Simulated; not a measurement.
# O2Nd2F2, PBE: a self-consistent calculation at fixed positions

Program: an electronic-structure code (development build), plane waves with its own PAW datasets. The cell is disordered. It was generated, and needn't be a real material.

## Input

Lengths are in Å, energies in eV and positions fractional. Keys for the starting density, mixing and convergence are left out.

```yaml
crystal:
  lattice:
    - [4.20281, 0.549551, 0.289829]
    - [-0.335087, 4.733353, 0.348954]
    - [-0.56897, -0.540241, 4.366021]
  atoms:
    - { symbol: O, position: [0.427164, 0.05543, 0.775759] }
    - { symbol: O, position: [0.479204, 0.455593, 0.394728] }
    - { symbol: Nd, position: [0.989426, 0.270124, 0.092775] }
    - { symbol: Nd, position: [0.905128, 0.776129, 0.586065] }
    - { symbol: F, position: [0.20938, 0.736742, 0.128634] }
    - { symbol: F, position: [0.534609, 0.759297, 0.982785] }
kpoints:
  mp_grid: { grid: [4, 4, 4], shift: [0.0, 0.5, 0.0] }
magnetization:
  spin_polarized: false
scf:
  occupations: { method: fermi_dirac }
  lower_state_search: "off"
hamiltonian:
  pseudopotentials: { kind: paw }
  xc: pbe
basis:
  ecutwfc: 420
```

## Result

- Free energy: -17407.7135 eV per cell, -2901.2856 eV per atom (its zero depends on the PAW datasets)
- Energy extrapolated to zero smearing: -17407.1479 eV per cell
- Valence electrons: 54
- k-points at the start of the run: 32
- Spin: not polarised

Electrons near each atom are the smooth valence density's integral over a sphere (radii in Å: O 0.95, Nd 1.40, F 0.96). The spheres may overlap, only waves up to 11 Å⁻¹ are summed, and the values aren't ionic charges.

| Atom | Electrons |
|---|---|
| O 1 | 5.48 |
| O 2 | 5.47 |
| Nd 3 | 11.52 |
| Nd 4 | 11.55 |
| F 5 | 6.79 |
| F 6 | 6.76 |

Long-wave Fourier components of the smooth valence density, as its integral over the cell times exp(-iG·r), in electrons:

| h k l | d, Å | Re | Im |
|---|---|---|---|
| 0 1 0 | 4.745 | -0.01 | 9.18 |
| 0 0 1 | 4.420 | 6.85 | -2.19 |
| 1 0 0 | 4.228 | 2.30 | -1.88 |
| 0 1 -1 | 3.293 | 5.93 | -10.6 |
| 1 1 0 | 3.257 | 0.05 | -2.80 |
| 0 1 1 | 3.179 | -0.67 | 6.91 |
| 1 0 -1 | 3.174 | 3.63 | -1.56 |
| 1 -1 0 | 3.065 | 0.33 | 2.08 |
| 1 0 1 | 2.950 | -4.51 | -8.54 |
| 1 1 -1 | 2.729 | 2.65 | -3.27 |
| 1 -1 -1 | 2.555 | -16.0 | 10.7 |
| 1 1 1 | 2.527 | -2.20 | -23.5 |
| 1 -1 1 | 2.484 | -3.83 | 12.3 |
| 0 2 0 | 2.373 | -12.2 | 1.96 |

This state isn't known to be the ground state.
